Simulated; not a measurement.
# RbCd4P3, PBE: a self-consistent calculation at fixed positions

Program: an electronic-structure code (development build), plane waves with its own PAW datasets. The cell is disordered. It was generated, and needn't be a real material.

## Input

Lengths are in Å, energies in eV and positions fractional. Keys for the starting density, mixing and convergence are left out.

```yaml
crystal:
  lattice:
    - [6.165282, -0.778263, -0.749979]
    - [-1.107367, 6.250359, 0.199984]
    - [0.755017, 0.017573, 5.480726]
  atoms:
    - { symbol: Rb, position: [0.082794, 0.003018, 0.599933] }
    - { symbol: Cd, position: [0.122773, 0.332272, 0.082294] }
    - { symbol: Cd, position: [0.906129, 0.452846, 0.515368] }
    - { symbol: Cd, position: [0.293486, 0.819359, 0.106726] }
    - { symbol: Cd, position: [0.554044, 0.662563, 0.745647] }
    - { symbol: P, position: [0.48807, 0.391484, 0.357403] }
    - { symbol: P, position: [0.557601, 0.239792, 0.852254] }
    - { symbol: P, position: [0.597133, 0.046014, 0.450109] }
kpoints:
  mp_grid: { grid: [3, 3, 3], shift: [0.5, 0.5, 0.0] }
magnetization:
  spin_polarized: false
scf:
  occupations: { method: fermi_dirac }
  lower_state_search: "off"
hamiltonian:
  pseudopotentials: { kind: paw }
  xc: pbe
basis:
  ecutwfc: 420
```

## Result

- Free energy: -38549.5480 eV per cell, -4818.6935 eV per atom (its zero depends on the PAW datasets)
- Energy extrapolated to zero smearing: -38549.4819 eV per cell
- Valence electrons: 104
- k-points at the start of the run: 14
- Spin: not polarised

Electrons near each atom are the smooth valence density's integral over a sphere (radii in Å: Rb 1.40, Cd 1.40, P 1.39). The spheres may overlap, only waves up to 11 Å⁻¹ are summed, and the values aren't ionic charges.

| Atom | Electrons |
|---|---|
| Rb 1 | 7.54 |
| Cd 2 | 18.66 |
| Cd 3 | 18.72 |
| Cd 4 | 18.66 |
| Cd 5 | 18.70 |
| P 6 | 4.24 |
| P 7 | 4.13 |
| P 8 | 4.27 |

Long-wave Fourier components of the smooth valence density, as its integral over the cell times exp(-iG·r), in electrons:

| h k l | d, Å | Re | Im |
|---|---|---|---|
| 0 1 0 | 6.062 | -19.6 | 3.08 |
| 1 0 0 | 5.974 | 1.48 | -14.0 |
| 0 0 1 | 5.531 | 1.83 | 2.59 |
| 1 -1 0 | 5.079 | -11.9 | 12.4 |
| 0 1 1 | 4.118 | -2.26 | -1.83 |
| 1 0 1 | 4.098 | -27.6 | -42.0 |
| 0 1 -1 | 4.054 | 18.2 | 9.40 |
| 1 0 -1 | 4.020 | 12.0 | -15.9 |
| 1 -1 1 | 3.747 | 1.37 | 34.6 |
| 1 -1 -1 | 3.735 | 3.29 | -3.06 |
| 1 1 0 | 3.735 | -4.12 | -37.4 |
| 1 1 1 | 3.127 | 11.3 | 5.30 |
| 1 -2 0 | 3.102 | -2.36 | -6.79 |
| 2 -1 0 | 3.066 | -5.45 | 2.63 |

This state isn't known to be the ground state.
